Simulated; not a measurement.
# Pb2W2O8, r2SCAN: a self-consistent calculation at fixed positions

Program: an electronic-structure code (development build), plane waves with its own PAW datasets. The cell matches entry 9014025 of the Crystallography Open Database, at 0.998 times its volume per atom.

## Input

Lengths are in Å, energies in eV and positions fractional. Keys for the starting density, mixing and convergence are left out.

```yaml
crystal:
  lattice:
    - [-2.72022292, 2.72022292, 6.01966671]
    - [2.72022292, -2.72022292, 6.01966671]
    - [2.72022292, 2.72022292, -6.01966671]
  atoms:
    - { symbol: Pb, position: [0.5, 0.5, 0.0] }
    - { symbol: Pb, position: [0.25, 0.75, 0.5] }
    - { symbol: W, position: [0.0, 0.0, 0.0] }
    - { symbol: W, position: [0.75, 0.25, 0.5] }
    - { symbol: O, position: [0.1843, 0.3343, 0.3774] }
    - { symbol: O, position: [0.0843, 0.2069, 0.65] }
    - { symbol: O, position: [0.9569, 0.8069, 0.6226] }
    - { symbol: O, position: [0.5569, 0.4343, 0.35] }
    - { symbol: O, position: [0.5657, 0.9157, 0.1226] }
    - { symbol: O, position: [0.6657, 0.0431, 0.85] }
    - { symbol: O, position: [0.7931, 0.4431, 0.8774] }
    - { symbol: O, position: [0.1931, 0.8157, 0.15] }
kpoints:
  mp_grid: { grid: [4, 4, 5], shift: [0.0, 0.0, 0.0] }
magnetization:
  spin_polarized: false
scf:
  occupations: { method: tetrahedron }
  lower_state_search: "off"
hamiltonian:
  pseudopotentials: { kind: paw }
  xc: r2scan
basis:
  ecutwfc: 500
```

## Result

- Free energy: -49188.2872 eV per cell, -4099.0239 eV per atom (its zero depends on the PAW datasets)
- Valence electrons: 104
- k-points at the start of the run: 42
- Spin: not polarised

Electrons near each atom are the smooth valence density's integral over a sphere (radii in Å: Pb 1.40, W 1.40, O 0.95). The spheres may overlap, only waves up to 11 Å⁻¹ are summed, and the values aren't ionic charges.

| Atom | Electrons |
|---|---|
| Pb 1 | 11.75 |
| Pb 2 | 11.75 |
| W 3 | 14.09 |
| W 4 | 14.09 |
| O 5 | 5.79 |
| O 6 | 5.79 |
| O 7 | 5.79 |
| O 8 | 5.79 |
| O 9 | 5.79 |
| O 10 | 5.79 |
| O 11 | 5.79 |
| O 12 | 5.79 |

Long-wave Fourier components of the smooth valence density, as its integral over the cell times exp(-iG·r), in electrons:

| h k l | d, Å | Re | Im |
|---|---|---|---|
| 0 1 0 | 4.958 | 2.47 | -2.47 |
| 0 1 -1 | 4.958 | 2.47 | 2.47 |
| 1 0 0 | 4.958 | 2.47 | 2.47 |
| 1 0 -1 | 4.958 | 2.47 | -2.47 |
| 0 2 -1 | 3.242 | 29.9 | 0.00 |
| 1 1 0 | 3.242 | 29.9 | 0.00 |
| 1 1 -2 | 3.242 | 29.9 | 0.00 |
| 2 0 -1 | 3.242 | 29.9 | 0.00 |
| 1 2 -2 | 3.229 | 8.95 | -8.95 |
| 1 2 -1 | 3.229 | 8.95 | 8.95 |
| 2 1 -1 | 3.229 | 8.95 | -8.95 |
| 2 1 -2 | 3.229 | 8.95 | 8.95 |
| 2 2 -2 | 3.010 | 22.2 | 0.00 |
| 1 -1 1 | 2.720 | 12.0 | 0.00 |

This state isn't known to be the ground state.
